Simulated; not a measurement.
# O8Ag6As2, PBE: a self-consistent calculation at fixed positions

Program: an electronic-structure code (development build), plane waves with its own PAW datasets. The cell is a slab in vacuum. It was generated, and needn't be a real material.

## Input

Lengths are in Å, energies in eV and positions fractional. Keys for the starting density, mixing and convergence are left out.

```yaml
crystal:
  lattice:
    - [5.99778, 0.0, 0.0]
    - [-0.291879, 6.197563, 0.0]
    - [0.0, 0.0, 22.31227051]
  atoms:
    - { symbol: O, position: [0.355717, 0.382837, 0.53952611] }
    - { symbol: O, position: [0.848382, 0.186389, 0.48695929] }
    - { symbol: O, position: [0.651731, 0.683524, 0.53859016] }
    - { symbol: O, position: [0.159219, 0.884386, 0.48012282] }
    - { symbol: O, position: [0.370605, 0.704446, 0.61703937] }
    - { symbol: O, position: [0.8673, 0.856646, 0.4020872] }
    - { symbol: O, position: [0.656315, 0.398202, 0.6190437] }
    - { symbol: O, position: [0.142928, 0.159076, 0.40259846] }
    - { symbol: Ag, position: [0.507399, 0.258188, 0.44590941] }
    - { symbol: Ag, position: [0.764261, 0.044774, 0.5782291] }
    - { symbol: Ag, position: [0.49182, 0.772836, 0.44569262] }
    - { symbol: Ag, position: [0.261273, 0.054114, 0.57661025] }
    - { symbol: Ag, position: [0.993808, 0.53615, 0.51087509] }
    - { symbol: Ag, position: [0.999215, 0.506199, 0.3809563] }
    - { symbol: As, position: [0.997169, 0.008272, 0.44171874] }
    - { symbol: As, position: [0.521431, 0.530015, 0.57667684] }
kpoints:
  mp_grid: { grid: [3, 3, 1], shift: [0.5, 0.5, 0.0] }
magnetization:
  spin_polarized: false
scf:
  occupations: { method: fermi_dirac }
  lower_state_search: "off"
hamiltonian:
  pseudopotentials: { kind: paw }
  xc: pbe
efield:
  axis: 3
  dipole_correction: true
basis:
  ecutwfc: 420
```

## Result

- Free energy: -59775.7380 eV per cell, -3735.9836 eV per atom (its zero depends on the PAW datasets)
- Energy extrapolated to zero smearing: -59775.6745 eV per cell
- Valence electrons: 192
- k-points at the start of the run: 5
- Spin: not polarised

Electrons near each atom are the smooth valence density's integral over a sphere (radii in Å: O 0.95, Ag 1.40, As 1.40). The spheres may overlap, only waves up to 11 Å⁻¹ are summed, and the values aren't ionic charges.

| Atom | Electrons |
|---|---|
| O 1 | 5.93 |
| O 2 | 5.69 |
| O 3 | 6.09 |
| O 4 | 5.98 |
| O 5 | 5.66 |
| O 6 | 6.03 |
| O 7 | 5.95 |
| O 8 | 5.96 |
| Ag 9 | 17.85 |
| Ag 10 | 17.83 |
| Ag 11 | 17.86 |
| Ag 12 | 17.84 |
| Ag 13 | 17.86 |
| Ag 14 | 17.77 |
| As 15 | 19.06 |
| As 16 | 19.29 |

Long-wave Fourier components of the smooth valence density, as the integral over the cell of the density times exp(-iG·r), in electrons:

| h k l | d, Å | Re | Im |
|---|---|---|---|
| 0 0 1 | 22.312 | -170 | -1.95 |
| 0 0 2 | 11.156 | 114 | 2.54 |
| 0 0 3 | 7.437 | -45.7 | -1.67 |
| 0 1 0 | 6.198 | 0.90 | -2.58 |
| 1 0 0 | 5.991 | 0.24 | 2.95 |
| 0 1 1 | 5.971 | -1.05 | 6.02 |
| 0 1 -1 | 5.971 | -4.53 | -1.44 |
| 1 0 1 | 5.786 | -0.60 | -23.3 |
| 1 0 -1 | 5.786 | 2.75 | 18.3 |
| 0 0 4 | 5.578 | -12.1 | 0.80 |
| 0 1 2 | 5.418 | 3.07 | -5.03 |
| 0 1 -2 | 5.418 | 9.29 | 2.35 |
| 1 0 2 | 5.278 | -0.79 | 31.4 |
| 1 0 -2 | 5.278 | -6.22 | -28.7 |

This state isn't known to be the ground state.
